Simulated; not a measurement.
# Eu4Mo2Si4C2, a composed functional: a self-consistent calculation at fixed positions

Program: an electronic-structure code (development build), plane waves with its own PAW datasets. The cell is a known structure type with other elements put in, at an estimated volume. It was generated, and needn't be a real material.

## Input

Lengths are in Å, energies in eV and positions fractional. Keys for the starting density, mixing and convergence are left out.

```yaml
crystal:
  lattice:
    - [7.118749, 0.0, 0.0]
    - [0.0, 7.118749, 0.0]
    - [0.0, 0.0, 4.276643]
  atoms:
    - { symbol: Eu, position: [0.17667, 0.67667, 0.5] }
    - { symbol: Eu, position: [0.32333, 0.17667, 0.5] }
    - { symbol: Eu, position: [0.82333, 0.32333, 0.5] }
    - { symbol: Eu, position: [0.67667, 0.82333, 0.5] }
    - { symbol: Mo, position: [0.0, 0.0, 0.0] }
    - { symbol: Mo, position: [0.5, 0.5, 0.0] }
    - { symbol: Si, position: [0.37504, 0.87504, 0.0] }
    - { symbol: Si, position: [0.12496, 0.37504, 0.0] }
    - { symbol: Si, position: [0.62496, 0.12496, 0.0] }
    - { symbol: Si, position: [0.87504, 0.62496, 0.0] }
    - { symbol: C, position: [0.0, 0.0, 0.5] }
    - { symbol: C, position: [0.5, 0.5, 0.5] }
kpoints:
  mp_grid: { grid: [3, 3, 4], shift: [0.5, 0.5, 0.5] }
magnetization:
  spin_polarized: false
scf:
  occupations: { method: fermi_dirac, width: 0.0383 }
hamiltonian:
  pseudopotentials: { kind: paw }
  xc: { exchange: r2scan, correlation: pbe }
basis:
  ecutwfc: 500
```

## Result

- Free energy: -48088.7919 eV per cell, -4007.3993 eV per atom (its zero depends on the PAW datasets)
- Energy extrapolated to zero smearing: -48088.7880 eV per cell
- Valence electrons: 120
- k-points at the start of the run: 18 (the crystal's symmetry wasn't imposed)
- Spin: not polarised

Electrons near each atom are the smooth valence density's integral over a sphere (radii in Å: Eu 1.40, Mo 1.40, Si 1.40, C 1.06). The spheres may overlap, only waves up to 11 Å⁻¹ are summed, and the values aren't ionic charges.

| Atom | Electrons |
|---|---|
| Eu 1 | 14.76 |
| Eu 2 | 14.76 |
| Eu 3 | 14.76 |
| Eu 4 | 14.76 |
| Mo 5 | 12.59 |
| Mo 6 | 12.59 |
| Si 7 | 3.44 |
| Si 8 | 3.44 |
| Si 9 | 3.44 |
| Si 10 | 3.44 |
| C 11 | 3.75 |
| C 12 | 3.75 |

Long-wave Fourier components of the smooth valence density, as its integral over the cell times exp(-iG·r), in electrons:

| h k l | d, Å | Re | Im |
|---|---|---|---|
| 1 1 0 | 5.034 | 13.1 | 0.00 |
| 1 -1 0 | 5.034 | 13.1 | 0.00 |
| 0 0 1 | 4.277 | -26.5 | 0.00 |
| 0 1 1 | 3.666 | 0.00 | -0.02 |
| 0 1 -1 | 3.666 | 0.00 | 0.02 |
| 1 0 1 | 3.666 | 0.00 | 0.02 |
| 1 0 -1 | 3.666 | 0.00 | -0.02 |
| 0 2 0 | 3.559 | -3.00 | 0.00 |
| 2 0 0 | 3.559 | -3.00 | 0.00 |
| 1 1 1 | 3.259 | 16.9 | 0.02 |
| 1 1 -1 | 3.259 | 16.9 | -0.02 |
| 1 -1 1 | 3.259 | 16.9 | -0.02 |
| 1 -1 -1 | 3.259 | 16.9 | 0.02 |
| 1 2 0 | 3.184 | -24.9 | 0.00 |

This state isn't known to be the ground state.
